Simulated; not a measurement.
# Bi4Cl4S4, r2SCAN: a self-consistent calculation at fixed positions

Program: an electronic-structure code (development build), plane waves with its own PAW datasets. The cell is a slab in vacuum. It was generated, and needn't be a real material.

## Input

Lengths are in Å, energies in eV and positions fractional. Keys for the starting density, mixing and convergence are left out.

```yaml
crystal:
  lattice:
    - [4.028627, 0.0, 0.0]
    - [0.006697, 7.764576, 0.0]
    - [0.0, 0.0, 18.174771]
  atoms:
    - { symbol: Bi, position: [0.262901, 0.14201, 0.530033] }
    - { symbol: Bi, position: [0.736593, 0.859806, 0.379005] }
    - { symbol: Bi, position: [0.265177, 0.638506, 0.098602] }
    - { symbol: Bi, position: [0.72559, 0.363939, 0.251728] }
    - { symbol: Cl, position: [0.243968, 0.494712, 0.336664] }
    - { symbol: Cl, position: [0.740394, 0.492951, 0.021715] }
    - { symbol: Cl, position: [0.249067, 0.999233, 0.293266] }
    - { symbol: Cl, position: [0.733776, 0.002614, 0.066512] }
    - { symbol: S, position: [0.256432, 0.785088, 0.475366] }
    - { symbol: S, position: [0.75984, 0.224875, 0.423617] }
    - { symbol: S, position: [0.240079, 0.270629, 0.153013] }
    - { symbol: S, position: [0.745435, 0.738836, 0.200411] }
kpoints:
  mp_grid: { grid: [5, 3, 1], shift: [0.0, 0.0, 0.0] }
magnetization:
  spin_polarized: false
scf:
  occupations: { method: fermi_dirac }
  lower_state_search: "off"
hamiltonian:
  pseudopotentials: { kind: paw }
  xc: r2scan
basis:
  ecutwfc: 500
```

## Result

- Free energy: -57605.5935 eV per cell, -4800.4661 eV per atom (its zero depends on the PAW datasets)
- Energy extrapolated to zero smearing: -57605.4937 eV per cell
- Valence electrons: 112
- k-points at the start of the run: 8
- Spin: not polarised

Electrons near each atom are the smooth valence density's integral over a sphere (radii in Å: Bi 1.40, Cl 1.28, S 1.32). The spheres may overlap, only waves up to 11 Å⁻¹ are summed, and the values aren't ionic charges.

| Atom | Electrons |
|---|---|
| Bi 1 | 12.57 |
| Bi 2 | 12.54 |
| Bi 3 | 12.50 |
| Bi 4 | 12.58 |
| Cl 5 | 6.24 |
| Cl 6 | 6.21 |
| Cl 7 | 6.20 |
| Cl 8 | 6.05 |
| S 9 | 5.18 |
| S 10 | 5.05 |
| S 11 | 5.08 |
| S 12 | 5.11 |

Long-wave Fourier components of the smooth valence density, as the integral over the cell of the density times exp(-iG·r), in electrons:

| h k l | d, Å | Re | Im |
|---|---|---|---|
| 0 0 1 | 18.175 | -11.2 | -60.8 |
| 0 0 2 | 9.087 | 8.39 | -3.57 |
| 0 1 0 | 7.765 | 0.56 | -0.51 |
| 0 1 1 | 7.140 | -18.2 | 15.7 |
| 0 1 -1 | 7.140 | -25.3 | 1.43 |
| 0 0 3 | 6.058 | -1.81 | -11.9 |
| 0 1 2 | 5.903 | 8.07 | 11.9 |
| 0 1 -2 | 5.903 | 14.1 | -5.86 |
| 0 1 3 | 4.776 | 16.9 | 4.89 |
| 0 1 -3 | 4.776 | -25.5 | 9.44 |
| 0 0 4 | 4.544 | 3.14 | -17.1 |
| 1 0 0 | 4.029 | -4.51 | -0.11 |
| 1 0 1 | 3.933 | 8.04 | 9.07 |
| 1 0 -1 | 3.933 | -8.33 | 4.37 |

This state isn't known to be the ground state.
